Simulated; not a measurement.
# Cl2Ni, a composed functional: a self-consistent calculation at fixed positions

Program: an electronic-structure code (development build), plane waves with its own PAW datasets. The cell is a known structure type with other elements put in, at an estimated volume. It was generated, and needn't be a real material.

## Input

Lengths are in Å, energies in eV and positions fractional. Keys for the starting density, mixing and convergence are left out.

```yaml
crystal:
  lattice:
    - [3.286069, 0.0, 0.0]
    - [-1.643035, 2.845822, 0.0]
    - [-1.643035, 0.948607, 6.276762]
  atoms:
    - { symbol: Cl, position: [0.421, 0.579, 0.263], spin: 0.0 }
    - { symbol: Ni, position: [0.0, 0.0, 0.0], spin: 2.0 }
    - { symbol: Cl, position: [0.246, 0.754, 0.738], spin: 0.0 }
kpoints:
  mp_grid: { grid: [6, 6, 3], shift: [0, 0, 0] }
magnetization:
  spin_polarized: true
scf:
  occupations: { method: gaussian, width: 0.0709 }
hamiltonian:
  pseudopotentials: { kind: paw }
  xc:
    exchange: pbe
    correlation: pbe
    exx: { coeff: 0.204, omega: 0.325 }
basis:
  ecutwfc: 420
```

## Result

- Free energy: -7999.9600 eV per cell, -2666.6533 eV per atom (its zero depends on the PAW datasets)
- Energy extrapolated to zero smearing: -7999.9600 eV per cell
- Valence electrons: 32
- k-points at the start of the run: 34
- Spin: collinear
- Total spin moment of the cell: about 2.0 μB

Electrons near each atom are the smooth valence density's integral over a sphere (radii in Å: Cl 1.28, Ni 1.38). The spheres may overlap, only waves up to 11 Å⁻¹ are summed, and the values aren't ionic charges. The spin moments are the program's own, from other spheres that don't overlap.

| Atom | Electrons | Spin moment, μB |
|---|---|---|
| Cl 1 | 6.23 | 0.14 |
| Ni 2 | 16.97 | 1.66 |
| Cl 3 | 6.23 | 0.16 |

Long-wave Fourier components of the smooth valence density, as its integral over the cell times exp(-iG·r), in electrons:

| h k l | d, Å | Re | Im |
|---|---|---|---|
| 0 0 1 | 6.277 | 15.6 | 0.00 |
| 0 0 2 | 3.138 | 6.32 | 0.05 |
| 1 -1 -1 | 2.814 | 10.3 | 4.70 |
| 0 1 0 | 2.814 | 10.3 | 4.70 |
| 1 0 0 | 2.814 | 10.3 | -4.70 |
| 0 1 1 | 2.724 | 11.4 | 2.42 |
| 1 0 -1 | 2.724 | 11.4 | -2.42 |
| 1 -1 0 | 2.724 | 11.4 | 2.42 |
| 1 -1 -2 | 2.435 | 13.4 | -2.38 |
| 0 1 -1 | 2.435 | 13.4 | -2.38 |
| 1 0 1 | 2.435 | 13.4 | 2.38 |
| 0 1 2 | 2.271 | 13.3 | -3.22 |
| 1 0 -2 | 2.271 | 13.3 | 3.22 |
| 1 -1 1 | 2.271 | 13.3 | -3.22 |

This state isn't known to be the ground state.
